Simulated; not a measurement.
# Te6Ni6Ag, a composed functional: a self-consistent calculation at fixed positions

Program: an electronic-structure code (development build), plane waves with its own PAW datasets. The cell is a known structure type with other elements put in, at an estimated volume. It was generated, and needn't be a real material.

## Input

Lengths are in Å, energies in eV and positions fractional. Keys for the starting density, mixing and convergence are left out.

```yaml
crystal:
  lattice:
    - [0.0, 4.45208056, 0.0]
    - [8.47206245, -2.22604028, 0.0]
    - [4.26365641, 0.0, -7.77161448]
  atoms:
    - { symbol: Te, position: [0.88622, 0.77244, 0.64195] }
    - { symbol: Te, position: [0.11378, 0.22756, 0.35805] }
    - { symbol: Ni, position: [0.71559, 0.43118, 0.6898] }
    - { symbol: Ni, position: [0.28441, 0.56882, 0.3102] }
    - { symbol: Ag, position: [0.0, 0.0, 0.0] }
    - { symbol: Ni, position: [0.84841, 0.69682, 0.37681] }
    - { symbol: Ni, position: [0.15159, 0.30318, 0.62319] }
    - { symbol: Te, position: [0.81636, 0.63272, 0.09872] }
    - { symbol: Te, position: [0.18364, 0.36728, 0.90128] }
    - { symbol: Te, position: [0.53957, 0.07914, 0.74738] }
    - { symbol: Te, position: [0.46043, 0.92086, 0.25262] }
    - { symbol: Ni, position: [0.68426, 0.36852, 0.4315] }
    - { symbol: Ni, position: [0.31574, 0.63148, 0.5685] }
kpoints:
  mp_grid: { grid: [4, 3, 3], shift: [0.0, 0.0, 0.5] }
magnetization:
  spin_polarized: false
scf:
  occupations: { method: fermi_dirac }
  lower_state_search: "off"
hamiltonian:
  pseudopotentials: { kind: paw }
  xc: { exchange: r2scan, correlation: pbe }
basis:
  ecutwfc: 500
```

## Result

- Free energy: -84637.6007 eV per cell, -6510.5847 eV per atom (its zero depends on the PAW datasets)
- Energy extrapolated to zero smearing: -84637.4068 eV per cell
- Valence electrons: 223
- k-points at the start of the run: 19
- Spin: not polarised

Electrons near each atom are the smooth valence density's integral over a sphere (radii in Å: Te 1.40, Ni 1.38, Ag 1.40). The spheres may overlap, only waves up to 11 Å⁻¹ are summed, and the values aren't ionic charges.

| Atom | Electrons |
|---|---|
| Te 1 | 13.98 |
| Te 2 | 13.98 |
| Ni 3 | 17.51 |
| Ni 4 | 17.51 |
| Ag 5 | 18.04 |
| Ni 6 | 17.55 |
| Ni 7 | 17.55 |
| Te 8 | 14.03 |
| Te 9 | 14.03 |
| Te 10 | 14.04 |
| Te 11 | 14.04 |
| Ni 12 | 17.55 |
| Ni 13 | 17.55 |

Long-wave Fourier components of the smooth valence density, as its integral over the cell times exp(-iG·r), in electrons:

| h k l | d, Å | Re | Im |
|---|---|---|---|
| 0 0 1 | 7.772 | -45.8 | 0.00 |
| 0 1 1 | 7.450 | 68.7 | 0.00 |
| 0 1 0 | 7.428 | -37.8 | 0.00 |
| 0 1 2 | 4.427 | 13.8 | 0.00 |
| 0 1 -1 | 4.413 | 10.3 | 0.00 |
| 1 0 0 | 4.265 | 18.6 | 0.00 |
| 1 -1 0 | 4.265 | 18.6 | 0.00 |
| 0 2 1 | 4.236 | 18.3 | 0.00 |
| 1 0 1 | 3.978 | 9.01 | 0.00 |
| 1 -1 -1 | 3.978 | 9.01 | 0.00 |
| 0 0 2 | 3.886 | -6.78 | 0.00 |
| 0 2 2 | 3.725 | -13.7 | 0.00 |
| 0 2 0 | 3.714 | -3.23 | 0.00 |
| 1 0 -1 | 3.538 | 15.6 | 0.00 |

This state isn't known to be the ground state.
